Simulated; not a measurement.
# Tm4Se6, r2SCAN: a self-consistent calculation at fixed positions

Program: an electronic-structure code (development build), plane waves with its own PAW datasets. The cell is a known structure type with other elements put in, at an estimated volume. It was generated, and needn't be a real material.

## Input

Lengths are in Å, energies in eV and positions fractional. Keys for the starting density, mixing and convergence are left out.

```yaml
crystal:
  lattice:
    - [6.981485, 0.0, 0.0]
    - [-3.490742, 6.046143, 0.0]
    - [-3.490742, 2.015378, 6.270411]
  atoms:
    - { symbol: Tm, position: [0.35007, 0.64993, 0.05021] }
    - { symbol: Tm, position: [0.14993, 0.85007, 0.44979] }
    - { symbol: Tm, position: [0.64993, 0.35007, 0.94979] }
    - { symbol: Tm, position: [0.85007, 0.14993, 0.55021] }
    - { symbol: Se, position: [0.5526, 0.75, 0.75] }
    - { symbol: Se, position: [0.25, 0.0526, 0.75] }
    - { symbol: Se, position: [0.9474, 0.4474, 0.75] }
    - { symbol: Se, position: [0.4474, 0.25, 0.25] }
    - { symbol: Se, position: [0.75, 0.9474, 0.25] }
    - { symbol: Se, position: [0.0526, 0.5526, 0.25] }
kpoints:
  mp_grid: { grid: [3, 3, 3], shift: [0.0, 0.0, 0.5] }
magnetization:
  spin_polarized: false
scf:
  occupations: { method: fermi_dirac }
  lower_state_search: standard
hamiltonian:
  pseudopotentials: { kind: paw }
  xc: r2scan
basis:
  ecutwfc: 500
```

## Result

- Free energy: -84574.6696 eV per cell, -8457.4670 eV per atom (its zero depends on the PAW datasets)
- Energy extrapolated to zero smearing: -84574.0655 eV per cell
- Valence electrons: 188
- k-points at the start of the run: 6
- Spin: not polarised

Electrons near each atom are the smooth valence density's integral over a sphere (radii in Å: Tm 1.40, Se 1.40). The spheres may overlap, only waves up to 11 Å⁻¹ are summed, and the values aren't ionic charges.

| Atom | Electrons |
|---|---|
| Tm 1 | 20.83 |
| Tm 2 | 20.83 |
| Tm 3 | 20.83 |
| Tm 4 | 20.83 |
| Se 5 | 15.17 |
| Se 6 | 15.17 |
| Se 7 | 15.17 |
| Se 8 | 15.17 |
| Se 9 | 15.17 |
| Se 10 | 15.17 |

Long-wave Fourier components of the smooth valence density, as the integral over the cell of the density times exp(-iG·r), in electrons:

| h k l | d, Å | Re | Im |
|---|---|---|---|
| 0 1 1 | 5.086 | -33.8 | 0.00 |
| 1 0 -1 | 5.086 | -33.8 | 0.00 |
| 1 -1 0 | 5.086 | -33.8 | 0.00 |
| 1 0 1 | 3.712 | -47.8 | 0.00 |
| 0 1 -1 | 3.712 | -47.8 | 0.00 |
| 1 -1 -2 | 3.712 | -47.8 | 0.00 |
| 1 -2 -1 | 3.491 | 33.5 | 0.00 |
| 2 -1 -1 | 3.491 | 33.5 | 0.00 |
| 1 1 0 | 3.491 | 33.5 | 0.00 |
| 0 0 2 | 3.135 | -15.4 | 0.00 |
| 1 1 1 | 3.050 | 55.5 | 0.00 |
| 1 -2 0 | 3.050 | 55.5 | 0.00 |
| 2 -1 0 | 3.050 | -55.5 | 0.00 |
| 1 1 -1 | 3.050 | -55.5 | 0.00 |

This state isn't known to be the ground state. Spin polarisation was switched off, and a magnetic state may lie much lower.
